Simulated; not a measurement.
# Pt8Ge8, PBE: a self-consistent calculation at fixed positions

Program: an electronic-structure code (development build), plane waves with its own PAW datasets. The cell is a slab in vacuum. It was generated, and needn't be a real material.

## Input

Lengths are in Å, energies in eV and positions fractional. Keys for the starting density, mixing and convergence are left out.

```yaml
crystal:
  lattice:
    - [3.659241, 0.0, 0.0]
    - [0.258618, 8.426311, 0.0]
    - [0.0, 0.0, 20.900975]
  atoms:
    - { symbol: Pt, position: [0.249184, 0.09718, 0.037868] }
    - { symbol: Pt, position: [0.207354, 0.641492, 0.232516] }
    - { symbol: Pt, position: [0.732401, 0.611189, 0.03628] }
    - { symbol: Pt, position: [0.721815, 0.131473, 0.234702] }
    - { symbol: Pt, position: [0.245879, 0.940272, 0.155347] }
    - { symbol: Pt, position: [0.237654, 0.461268, 0.349007] }
    - { symbol: Pt, position: [0.745118, 0.432546, 0.153327] }
    - { symbol: Pt, position: [0.744871, 0.955789, 0.357211] }
    - { symbol: Ge, position: [0.244995, 0.211324, 0.149613] }
    - { symbol: Ge, position: [0.266217, 0.75848, 0.345053] }
    - { symbol: Ge, position: [0.739888, 0.904255, 0.075667] }
    - { symbol: Ge, position: [0.727966, 0.416953, 0.272256] }
    - { symbol: Ge, position: [0.214114, 0.623981, 0.117962] }
    - { symbol: Ge, position: [0.226553, 0.150892, 0.309857] }
    - { symbol: Ge, position: [0.761548, 0.303546, 0.039818] }
    - { symbol: Ge, position: [0.728828, 0.821931, 0.237544] }
kpoints:
  mp_grid: { grid: [5, 2, 1], shift: [0.0, 0.5, 0.0] }
magnetization:
  spin_polarized: false
scf:
  occupations: { method: fermi_dirac }
  lower_state_search: "off"
hamiltonian:
  pseudopotentials: { kind: paw }
  xc: pbe
basis:
  ecutwfc: 420
```

## Result

- Free energy: -134545.2453 eV per cell, -8409.0778 eV per atom (its zero depends on the PAW datasets)
- Energy extrapolated to zero smearing: -134545.1368 eV per cell
- Valence electrons: 256
- k-points at the start of the run: 5
- Spin: not polarised

Electrons near each atom are the smooth valence density's integral over a sphere (radii in Å: Pt 1.40, Ge 1.40). The spheres may overlap, only waves up to 11 Å⁻¹ are summed, and the values aren't ionic charges.

| Atom | Electrons |
|---|---|
| Pt 1 | 17.12 |
| Pt 2 | 17.33 |
| Pt 3 | 16.95 |
| Pt 4 | 17.30 |
| Pt 5 | 17.30 |
| Pt 6 | 16.97 |
| Pt 7 | 17.24 |
| Pt 8 | 17.01 |
| Ge 9 | 13.35 |
| Ge 10 | 13.08 |
| Ge 11 | 13.14 |
| Ge 12 | 13.25 |
| Ge 13 | 13.30 |
| Ge 14 | 13.16 |
| Ge 15 | 12.96 |
| Ge 16 | 13.30 |

Long-wave Fourier components of the smooth valence density, as its integral over the cell times exp(-iG·r), in electrons:

| h k l | d, Å | Re | Im |
|---|---|---|---|
| 0 0 1 | 20.901 | 67.3 | -183 |
| 0 0 2 | 10.450 | -48.8 | -41.7 |
| 0 1 0 | 8.426 | 4.90 | 0.90 |
| 0 1 1 | 7.815 | 2.47 | -10.4 |
| 0 1 -1 | 7.815 | -3.59 | -4.13 |
| 0 0 3 | 6.967 | 31.2 | -18.1 |
| 0 1 2 | 6.560 | -3.44 | -2.18 |
| 0 1 -2 | 6.560 | 5.61 | -4.24 |
| 0 1 3 | 5.369 | 5.95 | -6.67 |
| 0 1 -3 | 5.369 | -2.57 | 2.11 |
| 0 0 4 | 5.225 | -7.73 | -47.4 |
| 0 1 4 | 4.441 | -6.33 | -10.8 |
| 0 1 -4 | 4.441 | -0.07 | -8.93 |
| 0 2 0 | 4.213 | 15.3 | -10.1 |

This state isn't known to be the ground state.
